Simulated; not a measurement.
# Pd2SnTm, PBE with spin-orbit coupling: a self-consistent calculation at fixed positions

Program: an electronic-structure code (development build), plane waves with its own PAW datasets. The cell is strained, with displaced atoms. It was generated, and needn't be a real material.

## Input

Lengths are in Å, energies in eV and positions fractional. Keys for the starting density, mixing and convergence are left out.

```yaml
crystal:
  lattice:
    - [0.001787, 3.317475, 3.320436]
    - [3.317621, 0.000705, 3.321518]
    - [3.315472, 3.316408, 0.002854]
  atoms:
    - { symbol: Pd, position: [0.240678, 0.261481, 0.235753], spin: 1, spin_axis: [0.53451, 0.80161, 0.2678] }
    - { symbol: Pd, position: [0.746158, 0.761426, 0.731044], spin: 1, spin_axis: [-0.81646, -0.4087, 0.40787] }
    - { symbol: Sn, position: [0.9699, 0.00513, 0.009138] }
    - { symbol: Tm, position: [0.502059, 0.50815, 0.500497], spin: 2, spin_axis: [0.53451, 0.80161, 0.2678] }
kpoints:
  mp_grid: { grid: [5, 5, 5], shift: [0.0, 0.0, 0.0] }
magnetization:
  noncollinear: true
  spin_orbit: true
scf:
  occupations: { method: fermi_dirac }
hamiltonian:
  pseudopotentials: { kind: paw_fr }
  xc: pbe
basis:
  ecutwfc: 420
```

## Result

- Free energy: -32905.9987 eV per cell, -8226.4997 eV per atom (its zero depends on the PAW datasets)
- Energy extrapolated to zero smearing: -32905.8749 eV per cell
- Valence electrons: 73
- k-points at the start of the run: 125
- Spin: spinor wavefunctions
- Total spin moment of the cell: about (0.7, 0.7, 0.6) μB

Electrons near each atom are the smooth valence density's integral over a sphere (radii in Å: Pd 1.40, Sn 1.40, Tm 1.40). The spheres may overlap, only waves up to 11 Å⁻¹ are summed, and the values aren't ionic charges. The spin moments are the program's own, under a smooth weight round each atom that overlaps its neighbours', so an atom can show some of a neighbour's spin and they needn't add up to the total.

| Atom | Electrons | Spin moment (x, y, z), μB |
|---|---|---|
| Pd 1 | 17.36 | 0.00, 0.00, 0.00 |
| Pd 2 | 17.36 | 0.00, 0.00, 0.00 |
| Sn 3 | 12.35 | 0.00, 0.00, 0.00 |
| Tm 4 | 21.01 | 0.63, 0.65, 0.53 |

Long-wave Fourier components of the smooth valence density, as its integral over the cell times exp(-iG·r), in electrons:

| h k l | d, Å | Re | Im |
|---|---|---|---|
| 1 1 1 | 3.833 | -8.07 | 2.17 |
| 0 1 0 | 3.831 | -7.99 | 0.59 |
| 1 0 0 | 3.830 | -7.70 | 2.09 |
| 0 0 1 | 3.828 | -8.42 | -0.54 |
| 1 1 0 | 3.320 | 0.19 | 1.10 |
| 1 0 1 | 3.317 | 0.51 | -2.76 |
| 0 1 1 | 3.316 | 0.28 | -2.52 |
| 1 2 1 | 2.347 | 37.9 | -1.11 |
| 2 1 1 | 2.347 | 37.5 | 2.84 |
| 0 1 -1 | 2.346 | 37.6 | -3.70 |
| 1 -1 0 | 2.345 | 37.6 | 3.97 |
| 1 1 2 | 2.345 | 37.6 | 2.58 |
| 1 0 -1 | 2.345 | 37.7 | 0.25 |
| 2 2 1 | 2.002 | -6.16 | 2.85 |

This state isn't known to be the ground state. An open f shell has many self-consistent states, and a run often ends in a higher one.
